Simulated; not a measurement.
# Ni4O4, r2SCAN: a self-consistent calculation at fixed positions

Program: an electronic-structure code (development build), plane waves with its own PAW datasets. The cell is strained, with displaced atoms. It was generated, and needn't be a real material.

## Input

Lengths are in Å, energies in eV and positions fractional. Keys for the starting density, mixing and convergence are left out.

```yaml
crystal:
  lattice:
    - [4.372226, 0.610792, 2.344874]
    - [-1.438163, 0.850223, 2.224647]
    - [1.674385, -4.199429, 2.351259]
  atoms:
    - { symbol: Ni, position: [0.997042, 0.989222, 0.998882] }
    - { symbol: Ni, position: [0.980261, 0.484421, 0.522049] }
    - { symbol: Ni, position: [0.510699, 0.527531, 0.001643] }
    - { symbol: Ni, position: [0.50337, 0.977915, 0.499968] }
    - { symbol: O, position: [0.258605, 0.998089, 0.251559] }
    - { symbol: O, position: [0.251751, 0.492755, 0.760708] }
    - { symbol: O, position: [0.741432, 0.496382, 0.241468] }
    - { symbol: O, position: [0.748015, 0.997628, 0.74616] }
kpoints:
  mp_grid: { grid: [4, 6, 4], shift: [0.5, 0.5, 0.0] }
magnetization:
  spin_polarized: false
scf:
  occupations: { method: fermi_dirac, width: 0.0552 }
  lower_state_search: "off"
hamiltonian:
  pseudopotentials: { kind: paw }
  xc: r2scan
basis:
  ecutwfc: 500
```

## Result

- Free energy: -25649.6117 eV per cell, -3206.2015 eV per atom (its zero depends on the PAW datasets)
- Energy extrapolated to zero smearing: -25649.5779 eV per cell
- Valence electrons: 96
- k-points at the start of the run: 48
- Spin: not polarised

Electrons near each atom are the smooth valence density's integral over a sphere (radii in Å: Ni 1.38, O 0.95). The spheres may overlap, only waves up to 11 Å⁻¹ are summed, and the values aren't ionic charges.

| Atom | Electrons |
|---|---|
| Ni 1 | 18.30 |
| Ni 2 | 18.30 |
| Ni 3 | 18.45 |
| Ni 4 | 18.29 |
| O 5 | 5.75 |
| O 6 | 5.78 |
| O 7 | 5.81 |
| O 8 | 5.84 |

Long-wave Fourier components of the smooth valence density, as its integral over the cell times exp(-iG·r), in electrons:

| h k l | d, Å | Re | Im |
|---|---|---|---|
| 0 0 1 | 4.660 | 0.60 | 2.09 |
| 1 0 0 | 4.574 | -0.76 | 3.58 |
| 1 0 1 | 4.220 | 0.01 | 1.77 |
| 0 1 0 | 2.778 | 0.10 | 3.50 |
| 1 0 -1 | 2.757 | 0.47 | -3.26 |
| 1 0 2 | 2.527 | 1.60 | -0.13 |
| 2 0 1 | 2.486 | -0.38 | -2.11 |
| 0 1 -1 | 2.429 | -0.70 | 3.85 |
| 1 -1 0 | 2.396 | 0.15 | 2.28 |
| 1 -1 1 | 2.381 | 32.9 | -2.28 |
| 1 1 0 | 2.353 | -0.13 | -5.80 |
| 0 1 1 | 2.345 | -0.19 | 0.91 |
| 0 0 2 | 2.330 | 32.3 | -3.32 |
| 2 0 0 | 2.287 | 32.0 | 1.24 |

This state isn't known to be the ground state.
